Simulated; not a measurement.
# Ba2In2Sb2, a composed functional: a self-consistent calculation at fixed positions

Program: an electronic-structure code (development build), plane waves with its own PAW datasets. The cell is a known structure type with other elements put in, at an estimated volume. It was generated, and needn't be a real material.

## Input

Lengths are in Å, energies in eV and positions fractional. Keys for the starting density, mixing and convergence are left out.

```yaml
crystal:
  lattice:
    - [4.995925, 0.0, 0.0]
    - [-2.497963, 4.326603, 0.0]
    - [0.0, 0.0, 9.99185]
  atoms:
    - { symbol: Ba, position: [0.0, 0.0, 0.0] }
    - { symbol: Ba, position: [0.0, 0.0, 0.5] }
    - { symbol: In, position: [0.3333, 0.6667, 0.75] }
    - { symbol: In, position: [0.6666, 0.3333, 0.25] }
    - { symbol: Sb, position: [0.3333, 0.6667, 0.25] }
    - { symbol: Sb, position: [0.6666, 0.3333, 0.75] }
kpoints:
  mp_grid: { grid: [4, 4, 2], shift: [0.0, 0.0, 0.5] }
magnetization:
  spin_polarized: false
scf:
  occupations: { method: fermi_dirac }
  lower_state_search: "off"
hamiltonian:
  pseudopotentials: { kind: paw }
  xc: { exchange: slater, correlation: none }
basis:
  ecutwfc: 420
```

## Result

- Free energy: -34333.4971 eV per cell, -5722.2495 eV per atom (its zero depends on the PAW datasets)
- Energy extrapolated to zero smearing: -34333.4351 eV per cell
- Valence electrons: 76
- k-points at the start of the run: 7
- Spin: not polarised

Electrons near each atom are the smooth valence density's integral over a sphere (radii in Å: Ba 1.40, In 1.40, Sb 1.40). The spheres may overlap, only waves up to 11 Å⁻¹ are summed, and the values aren't ionic charges.

| Atom | Electrons |
|---|---|
| Ba 1 | 7.31 |
| Ba 2 | 7.31 |
| In 3 | 11.50 |
| In 4 | 11.50 |
| Sb 5 | 13.10 |
| Sb 6 | 13.10 |

Long-wave Fourier components of the smooth valence density, as its integral over the cell times exp(-iG·r), in electrons:

| h k l | d, Å | Re | Im |
|---|---|---|---|
| 0 0 2 | 4.996 | -32.2 | 0.00 |
| 0 1 0 | 4.327 | -9.89 | 0.00 |
| 1 0 0 | 4.327 | -9.90 | -0.01 |
| 1 -1 0 | 4.327 | -9.90 | -0.01 |
| 0 1 1 | 3.970 | 2.68 | 0.00 |
| 0 1 -1 | 3.970 | -2.68 | 0.00 |
| 1 0 1 | 3.970 | -2.68 | 0.00 |
| 1 0 -1 | 3.970 | 2.68 | 0.00 |
| 1 -1 1 | 3.970 | 2.68 | 0.00 |
| 1 -1 -1 | 3.970 | -2.68 | 0.00 |
| 0 1 2 | 3.271 | 25.3 | 0.00 |
| 0 1 -2 | 3.271 | 25.3 | 0.00 |
| 1 0 2 | 3.271 | 25.3 | 0.01 |
| 1 0 -2 | 3.271 | 25.3 | 0.01 |

This state isn't known to be the ground state.
